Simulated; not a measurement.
# Ge2Bi4S8K2, a composed functional: a self-consistent calculation at fixed positions

Program: an electronic-structure code (development build), plane waves with its own PAW datasets. The cell is a known structure type with other elements put in, then strained and with its atoms displaced. It was generated, and needn't be a real material.

## Input

Lengths are in Å, energies in eV and positions fractional. Keys for the starting density, mixing and convergence are left out.

```yaml
crystal:
  lattice:
    - [4.101944, 0.058936, -0.060685]
    - [1.950216, -6.972147, 0.049076]
    - [0.214861, 0.164478, -14.234641]
  atoms:
    - { symbol: Ge, position: [0.141432, 0.696097, 0.517369] }
    - { symbol: Ge, position: [0.848499, 0.299256, 0.018115] }
    - { symbol: Bi, position: [0.376609, 0.22863, 0.821447] }
    - { symbol: Bi, position: [0.611139, 0.766562, 0.326363] }
    - { symbol: S, position: [0.254638, 0.484494, 0.364213] }
    - { symbol: S, position: [0.737804, 0.523013, 0.868054] }
    - { symbol: S, position: [0.273488, 0.456754, 0.635413] }
    - { symbol: S, position: [0.726908, 0.54465, 0.142094] }
    - { symbol: Bi, position: [0.617982, 0.697979, 0.702693] }
    - { symbol: Bi, position: [0.324211, 0.311266, 0.2071] }
    - { symbol: S, position: [0.022977, 0.969846, 0.780168] }
    - { symbol: S, position: [0.985003, 0.032644, 0.274701] }
    - { symbol: K, position: [0.123609, 0.77409, 0.996698] }
    - { symbol: K, position: [0.883676, 0.215504, 0.493984] }
    - { symbol: S, position: [0.436679, 0.135464, 0.007547] }
    - { symbol: S, position: [0.571837, 0.848173, 0.498171] }
kpoints:
  mp_grid: { grid: [5, 3, 2], shift: [0.0, 0.5, 0.5] }
magnetization:
  spin_polarized: false
scf:
  occupations: { method: fermi_dirac, width: 0.026 }
  lower_state_search: "off"
hamiltonian:
  pseudopotentials: { kind: paw }
  xc: { exchange: r2scan, correlation: pbe }
basis:
  ecutwfc: 500
```

## Result

- Free energy: -68578.8078 eV per cell, -4286.1755 eV per atom (its zero depends on the PAW datasets)
- Energy extrapolated to zero smearing: -68578.7982 eV per cell
- Valence electrons: 154
- k-points at the start of the run: 15
- Spin: not polarised

Electrons near each atom are the smooth valence density's integral over a sphere (radii in Å: Ge 1.40, Bi 1.40, S 1.32, K 1.40). The spheres may overlap, only waves up to 11 Å⁻¹ are summed, and the values aren't ionic charges.

| Atom | Electrons |
|---|---|
| Ge 1 | 13.03 |
| Ge 2 | 12.94 |
| Bi 3 | 12.58 |
| Bi 4 | 12.65 |
| S 5 | 5.40 |
| S 6 | 5.29 |
| S 7 | 5.35 |
| S 8 | 5.35 |
| Bi 9 | 12.64 |
| Bi 10 | 12.66 |
| S 11 | 5.27 |
| S 12 | 5.25 |
| K 13 | 7.82 |
| K 14 | 7.82 |
| S 15 | 5.46 |
| S 16 | 5.55 |

Long-wave Fourier components of the smooth valence density, as its integral over the cell times exp(-iG·r), in electrons:

| h k l | d, Å | Re | Im |
|---|---|---|---|
| 0 0 1 | 14.227 | -0.67 | -0.74 |
| 0 0 2 | 7.114 | 0.68 | 5.42 |
| 0 1 0 | 6.998 | -14.9 | 0.86 |
| 0 1 -1 | 6.336 | 4.88 | -32.4 |
| 0 1 1 | 6.225 | -3.73 | -30.4 |
| 0 1 -2 | 5.045 | 0.23 | -9.64 |
| 0 1 2 | 4.934 | -0.47 | 11.5 |
| 0 0 3 | 4.742 | 0.29 | -0.55 |
| 0 1 -3 | 3.967 | -2.43 | 18.3 |
| 1 0 0 | 3.964 | -4.95 | -2.54 |
| 1 1 0 | 3.904 | -3.70 | -2.10 |
| 0 1 3 | 3.886 | 2.06 | 14.6 |
| 1 0 1 | 3.854 | 0.64 | 2.92 |
| 1 1 1 | 3.786 | 1.41 | -4.79 |

This state isn't known to be the ground state.
